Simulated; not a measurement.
# Ni3B6Yb2, r2SCAN: a self-consistent calculation at fixed positions

Program: an electronic-structure code (development build), plane waves with its own PAW datasets. The cell matches entry 1511634 of the Crystallography Open Database, at 0.990 times its volume per atom.

## Input

Lengths are in Å, energies in eV and positions fractional. Keys for the starting density, mixing and convergence are left out.

```yaml
crystal:
  lattice:
    - [3.80045603, 4.28728513, 0.0]
    - [3.80045603, -4.28728513, 0.0]
    - [0.0, 0.0, -3.43122331]
  atoms:
    - { symbol: Ni, position: [0.236, 0.236, 0.0] }
    - { symbol: Ni, position: [0.764, 0.764, 0.0] }
    - { symbol: B, position: [0.391, 0.077, 0.5] }
    - { symbol: B, position: [0.609, 0.923, 0.5] }
    - { symbol: B, position: [0.077, 0.391, 0.5] }
    - { symbol: B, position: [0.923, 0.609, 0.5] }
    - { symbol: B, position: [0.376, 0.376, 0.5] }
    - { symbol: B, position: [0.624, 0.624, 0.5] }
    - { symbol: Yb, position: [0.274, 0.726, 0.0] }
    - { symbol: Yb, position: [0.726, 0.274, 0.0] }
    - { symbol: Ni, position: [0.0, 0.0, 0.5] }
kpoints:
  mp_grid: { grid: [3, 3, 5], shift: [0.0, 0.0, 0.5] }
magnetization:
  spin_polarized: false
scf:
  occupations: { method: fermi_dirac, width: 0.0141 }
  lower_state_search: standard
hamiltonian:
  pseudopotentials: { kind: paw }
  xc: r2scan
basis:
  ecutwfc: 500
```

## Result

- Free energy: -46092.1244 eV per cell, -4190.1931 eV per atom (its zero depends on the PAW datasets)
- Energy extrapolated to zero smearing: -46092.1217 eV per cell
- Valence electrons: 120
- k-points at the start of the run: 12
- Spin: not polarised

Electrons near each atom are the smooth valence density's integral over a sphere (radii in Å: Ni 1.38, B 1.15, Yb 1.40). The spheres may overlap, only waves up to 11 Å⁻¹ are summed, and the values aren't ionic charges.

| Atom | Electrons |
|---|---|
| Ni 1 | 18.46 |
| Ni 2 | 18.46 |
| B 3 | 3.32 |
| B 4 | 3.32 |
| B 5 | 3.32 |
| B 6 | 3.32 |
| B 7 | 3.38 |
| B 8 | 3.38 |
| Yb 9 | 22.22 |
| Yb 10 | 22.22 |
| Ni 11 | 18.04 |

Long-wave Fourier components of the smooth valence density, as its integral over the cell times exp(-iG·r), in electrons:

| h k l | d, Å | Re | Im |
|---|---|---|---|
| 0 1 0 | 5.688 | 10.1 | 0.00 |
| 1 0 0 | 5.688 | 10.1 | 0.00 |
| 1 -1 0 | 4.287 | 10.3 | 0.00 |
| 1 1 0 | 3.800 | 15.3 | 0.00 |
| 0 0 1 | 3.431 | 39.7 | 0.00 |
| 0 1 1 | 2.938 | -14.3 | 0.00 |
| 0 1 -1 | 2.938 | -14.3 | 0.00 |
| 1 0 1 | 2.938 | -14.3 | 0.00 |
| 1 0 -1 | 2.938 | -14.3 | 0.00 |
| 0 2 0 | 2.844 | -41.0 | 0.00 |
| 2 0 0 | 2.844 | -41.0 | 0.00 |
| 1 -1 1 | 2.679 | -16.7 | 0.00 |
| 1 -1 -1 | 2.679 | -16.7 | 0.00 |
| 1 -2 0 | 2.675 | 26.2 | 0.00 |

This state isn't known to be the ground state.
